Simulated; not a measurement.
# Au2Se7Cu2, r2SCAN: a self-consistent calculation at fixed positions

Program: an electronic-structure code (development build), plane waves with its own PAW datasets. The cell is a crystal's, with a point defect. It was generated, and needn't be a real material.

## Input

Lengths are in Å, energies in eV and positions fractional. Keys for the starting density, mixing and convergence are left out.

```yaml
crystal:
  lattice:
    - [4.371507, 0.005325, 0.001376]
    - [0.009184, 7.515055, 0.088799]
    - [-0.473693, 0.09583, 7.987365]
  atoms:
    - { symbol: Au, position: [0.460556, 0.008807, 0.986221] }
    - { symbol: Au, position: [0.493365, 0.507502, 0.992491] }
    - { symbol: Se, position: [0.017104, 0.276131, 0.640941] }
    - { symbol: Se, position: [0.947522, 0.75067, 0.345212] }
    - { symbol: Se, position: [0.387637, 0.96881, 0.691656] }
    - { symbol: Se, position: [0.594449, 0.491883, 0.277464] }
    - { symbol: Se, position: [0.437503, 0.505156, 0.717487] }
    - { symbol: Cu, position: [0.014015, 0.217086, 0.295681] }
    - { symbol: Cu, position: [0.003318, 0.757254, 0.623319] }
    - { symbol: Se, position: [0.091468, 0.250657, 0.058165] }
    - { symbol: Se, position: [0.836637, 0.7628, 0.945257] }
kpoints:
  mp_grid: { grid: [4, 3, 3], shift: [0.0, 0.5, 0.5] }
magnetization:
  spin_polarized: false
scf:
  occupations: { method: fermi_dirac }
  lower_state_search: "off"
hamiltonian:
  pseudopotentials: { kind: paw }
  xc: r2scan
basis:
  ecutwfc: 500
```

## Result

- Free energy: -77933.1984 eV per cell, -7084.8362 eV per atom (its zero depends on the PAW datasets)
- Energy extrapolated to zero smearing: -77933.1262 eV per cell
- Valence electrons: 188
- k-points at the start of the run: 19
- Spin: not polarised

Electrons near each atom are the smooth valence density's integral over a sphere (radii in Å: Au 1.40, Se 1.40, Cu 1.40). The spheres may overlap, only waves up to 11 Å⁻¹ are summed, and the values aren't ionic charges.

| Atom | Electrons |
|---|---|
| Au 1 | 17.90 |
| Au 2 | 18.25 |
| Se 3 | 14.74 |
| Se 4 | 14.92 |
| Se 5 | 14.95 |
| Se 6 | 15.06 |
| Se 7 | 15.22 |
| Cu 8 | 18.73 |
| Cu 9 | 18.56 |
| Se 10 | 15.44 |
| Se 11 | 15.01 |

Long-wave Fourier components of the smooth valence density, as its integral over the cell times exp(-iG·r), in electrons:

| h k l | d, Å | Re | Im |
|---|---|---|---|
| 0 0 1 | 7.986 | 16.2 | 10.4 |
| 0 1 0 | 7.513 | -11.8 | 3.05 |
| 0 1 1 | 5.539 | -18.2 | 1.48 |
| 0 1 -1 | 5.408 | 20.5 | -17.1 |
| 1 0 0 | 4.364 | 14.0 | -5.37 |
| 0 0 2 | 3.993 | -5.77 | -13.7 |
| 1 0 -1 | 3.928 | -51.3 | 19.2 |
| 1 1 0 | 3.780 | -6.33 | -17.5 |
| 1 -1 0 | 3.767 | 36.6 | -6.32 |
| 0 2 0 | 3.757 | -15.6 | 3.57 |
| 1 0 1 | 3.738 | -17.6 | -15.8 |
| 0 1 2 | 3.561 | -0.73 | 7.28 |
| 1 -1 -1 | 3.493 | 7.11 | 24.9 |
| 0 1 -2 | 3.491 | 23.8 | 12.3 |

This state isn't known to be the ground state.
